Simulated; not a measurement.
# O2Sb4Ba4Mn4, PBE: a self-consistent calculation at fixed positions

Program: an electronic-structure code (development build), plane waves with its own PAW datasets. The cell is disordered. It was generated, and needn't be a real material.

## Input

Lengths are in Å, energies in eV and positions fractional. Keys for the starting density, mixing and convergence are left out.

```yaml
crystal:
  lattice:
    - [7.033251, -0.511378, 0.019547]
    - [-1.214326, 7.263664, 0.218168]
    - [0.583519, -0.358412, 7.799992]
  atoms:
    - { symbol: O, position: [0.468116, 0.759884, 0.955929] }
    - { symbol: O, position: [0.659589, 0.333862, 0.140099] }
    - { symbol: Sb, position: [0.996641, 0.329865, 0.242665] }
    - { symbol: Sb, position: [0.264976, 0.335832, 0.489667] }
    - { symbol: Sb, position: [0.436981, 0.730025, 0.581041] }
    - { symbol: Sb, position: [0.27611, 0.026119, 0.799118] }
    - { symbol: Ba, position: [0.820918, 0.077281, 0.574777] }
    - { symbol: Ba, position: [0.111374, 0.493886, 0.857898] }
    - { symbol: Ba, position: [0.853836, 0.718642, 0.230488] }
    - { symbol: Ba, position: [0.376422, 0.987155, 0.26213] }
    - { symbol: Mn, position: [0.7673, 0.716139, 0.822776] }
    - { symbol: Mn, position: [0.886816, 0.070365, 0.979986] }
    - { symbol: Mn, position: [0.384797, 0.545004, 0.186532] }
    - { symbol: Mn, position: [0.658347, 0.455508, 0.559197] }
kpoints:
  mp_grid: { grid: [3, 3, 3], shift: [0.5, 0.5, 0.0] }
magnetization:
  spin_polarized: false
scf:
  occupations: { method: fermi_dirac }
  lower_state_search: "off"
hamiltonian:
  pseudopotentials: { kind: paw }
  xc: pbe
basis:
  ecutwfc: 420
```

## Result

- Free energy: -66454.1638 eV per cell, -4746.7260 eV per atom (its zero depends on the PAW datasets)
- Energy extrapolated to zero smearing: -66453.6477 eV per cell
- Valence electrons: 172
- k-points at the start of the run: 14
- Spin: not polarised

Electrons near each atom are the smooth valence density's integral over a sphere (radii in Å: O 0.95, Sb 1.40, Ba 1.40, Mn 1.40). The spheres may overlap, only waves up to 11 Å⁻¹ are summed, and the values aren't ionic charges.

| Atom | Electrons |
|---|---|
| O 1 | 5.40 |
| O 2 | 5.36 |
| Sb 3 | 13.15 |
| Sb 4 | 13.22 |
| Sb 5 | 13.12 |
| Sb 6 | 12.90 |
| Ba 7 | 7.47 |
| Ba 8 | 7.44 |
| Ba 9 | 7.42 |
| Ba 10 | 7.38 |
| Mn 11 | 13.97 |
| Mn 12 | 14.02 |
| Mn 13 | 14.01 |
| Mn 14 | 14.03 |

Long-wave Fourier components of the smooth valence density, as its integral over the cell times exp(-iG·r), in electrons:

| h k l | d, Å | Re | Im |
|---|---|---|---|
| 0 0 1 | 7.804 | -0.71 | 2.67 |
| 0 1 0 | 7.160 | -16.1 | 0.63 |
| 1 0 0 | 6.833 | -8.50 | 0.50 |
| 1 -1 0 | 5.649 | 20.6 | 24.8 |
| 1 0 1 | 5.346 | 12.6 | 4.42 |
| 0 1 -1 | 5.300 | 35.2 | -8.41 |
| 0 1 1 | 5.252 | -1.26 | 26.8 |
| 1 0 -1 | 4.958 | 24.7 | 11.9 |
| 1 -1 1 | 4.736 | 9.93 | 14.7 |
| 1 1 0 | 4.450 | 4.91 | -24.9 |
| 1 -1 -1 | 4.431 | -16.3 | -2.73 |
| 1 1 1 | 3.940 | 11.7 | -2.84 |
| 0 0 2 | 3.902 | -2.95 | -8.74 |
| 1 1 -1 | 3.795 | -6.92 | 13.5 |

This state isn't known to be the ground state.
